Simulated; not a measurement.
# Lu2K2S4, r2SCAN: a self-consistent calculation at fixed positions

Program: an electronic-structure code (development build), plane waves with its own PAW datasets. The cell is a slab in vacuum. It was generated, and needn't be a real material.

## Input

Lengths are in Å, energies in eV and positions fractional. Keys for the starting density, mixing and convergence are left out.

```yaml
crystal:
  lattice:
    - [7.925567, 0.0, 0.0]
    - [-0.854542, -3.859818, 0.0]
    - [0.0, 0.0, 13.980121]
  atoms:
    - { symbol: Lu, position: [0.534845, 0.465351, 0.036089] }
    - { symbol: Lu, position: [0.580565, 0.939308, 0.242272] }
    - { symbol: K, position: [0.052133, 0.647372, 0.149696] }
    - { symbol: K, position: [0.084734, 0.156602, 0.39757] }
    - { symbol: S, position: [0.713601, 0.029847, 0.072665] }
    - { symbol: S, position: [0.81609, 0.681086, 0.319413] }
    - { symbol: S, position: [0.348808, 0.328297, 0.223005] }
    - { symbol: S, position: [0.440074, 0.891081, 0.457924] }
kpoints:
  mp_grid: { grid: [3, 5, 1], shift: [0.0, 0.5, 0.0] }
magnetization:
  spin_polarized: false
scf:
  occupations: { method: fermi_dirac }
  lower_state_search: "off"
hamiltonian:
  pseudopotentials: { kind: paw }
  xc: r2scan
basis:
  ecutwfc: 500
```

## Result

- Free energy: -36203.7989 eV per cell, -4525.4749 eV per atom (its zero depends on the PAW datasets)
- Energy extrapolated to zero smearing: -36203.7160 eV per cell
- Valence electrons: 92
- k-points at the start of the run: 8
- Spin: not polarised

Electrons near each atom are the smooth valence density's integral over a sphere (radii in Å: Lu 1.40, K 1.40, S 1.32). The spheres may overlap, only waves up to 11 Å⁻¹ are summed, and the values aren't ionic charges.

| Atom | Electrons |
|---|---|
| Lu 1 | 22.84 |
| Lu 2 | 22.83 |
| K 3 | 7.85 |
| K 4 | 7.86 |
| S 5 | 5.56 |
| S 6 | 5.32 |
| S 7 | 5.34 |
| S 8 | 4.93 |

Long-wave Fourier components of the smooth valence density, as its integral over the cell times exp(-iG·r), in electrons:

| h k l | d, Å | Re | Im |
|---|---|---|---|
| 0 0 1 | 13.980 | 20.9 | -57.1 |
| 1 0 0 | 7.738 | -35.8 | 13.4 |
| 0 0 2 | 6.990 | -3.18 | -11.3 |
| 1 0 1 | 6.770 | -11.4 | 28.3 |
| 1 0 -1 | 6.770 | -30.9 | -7.20 |
| 1 0 2 | 5.187 | 0.57 | 7.21 |
| 1 0 -2 | 5.187 | -7.89 | -16.0 |
| 0 0 3 | 4.660 | 8.98 | -3.35 |
| 1 0 3 | 3.992 | -16.8 | -0.32 |
| 1 0 -3 | 3.992 | -5.26 | 19.3 |
| 2 0 0 | 3.869 | 30.9 | -26.3 |
| 0 1 0 | 3.860 | 2.13 | 4.75 |
| 1 -1 0 | 3.797 | 6.80 | 7.27 |
| 2 0 1 | 3.729 | -4.92 | -26.3 |

This state isn't known to be the ground state.
